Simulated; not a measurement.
# Cu2Li2Rb2, a composed functional: a self-consistent calculation at fixed positions

Program: an electronic-structure code (development build), plane waves with its own PAW datasets. The cell is a known structure type with other elements put in, at an estimated volume. It was generated, and needn't be a real material.

## Input

Lengths are in Å, energies in eV and positions fractional. Keys for the starting density, mixing and convergence are left out.

```yaml
crystal:
  lattice:
    - [4.142526, 0.0, 0.0]
    - [0.0, 4.142526, 0.0]
    - [0.0, 0.0, 7.724753]
  atoms:
    - { symbol: Cu, position: [0.0, 0.0, 0.0], spin: 1.0 }
    - { symbol: Cu, position: [0.5, 0.5, 0.0], spin: -1.0 }
    - { symbol: Li, position: [0.0, 0.5, 0.1764] }
    - { symbol: Li, position: [0.5, 0.0, 0.8236] }
    - { symbol: Rb, position: [0.0, 0.5, 0.6414] }
    - { symbol: Rb, position: [0.5, 0.0, 0.3586] }
kpoints:
  mp_grid: { grid: [4, 4, 3], shift: [0, 0, 0] }
magnetization:
  spin_polarized: true
scf:
  occupations: { method: fermi_dirac }
hamiltonian:
  pseudopotentials: { kind: paw }
  xc: { exchange: pbesol, correlation: pbesol, exx: { coeff: 0.351 } }
basis:
  ecutwfc: 420
```

## Result

- Free energy: -20089.4370 eV per cell, -3348.2395 eV per atom (its zero depends on the PAW datasets)
- Energy extrapolated to zero smearing: -20089.4281 eV per cell
- Valence electrons: 62
- k-points at the start of the run: 12
- Spin: collinear, with every site's spin moment under 0.01 μB

Electrons near each atom are the smooth valence density's integral over a sphere (radii in Å: Cu 1.40, Li 1.40, Rb 1.40). The spheres may overlap, only waves up to 11 Å⁻¹ are summed, and the values aren't ionic charges.

| Atom | Electrons |
|---|---|
| Cu 1 | 18.40 |
| Cu 2 | 18.40 |
| Li 3 | 2.89 |
| Li 4 | 2.89 |
| Rb 5 | 7.49 |
| Rb 6 | 7.49 |

Long-wave Fourier components of the smooth valence density, as its integral over the cell times exp(-iG·r), in electrons:

| h k l | d, Å | Re | Im |
|---|---|---|---|
| 0 0 1 | 7.725 | 29.2 | 0.00 |
| 0 0 2 | 3.862 | 27.5 | 0.00 |
| 0 1 1 | 3.651 | 0.00 | -4.33 |
| 0 1 -1 | 3.651 | 0.00 | 4.33 |
| 1 0 1 | 3.651 | 0.00 | 4.33 |
| 1 0 -1 | 3.651 | 0.00 | -4.33 |
| 1 1 0 | 2.929 | 17.3 | 0.00 |
| 1 -1 0 | 2.929 | 17.3 | 0.00 |
| 0 1 2 | 2.825 | 0.00 | 10.3 |
| 0 1 -2 | 2.825 | 0.00 | -10.3 |
| 1 0 2 | 2.825 | 0.00 | -10.3 |
| 1 0 -2 | 2.825 | 0.00 | 10.3 |
| 1 1 1 | 2.739 | 31.0 | 0.00 |
| 1 1 -1 | 2.739 | 31.0 | 0.00 |

This state isn't known to be the ground state.
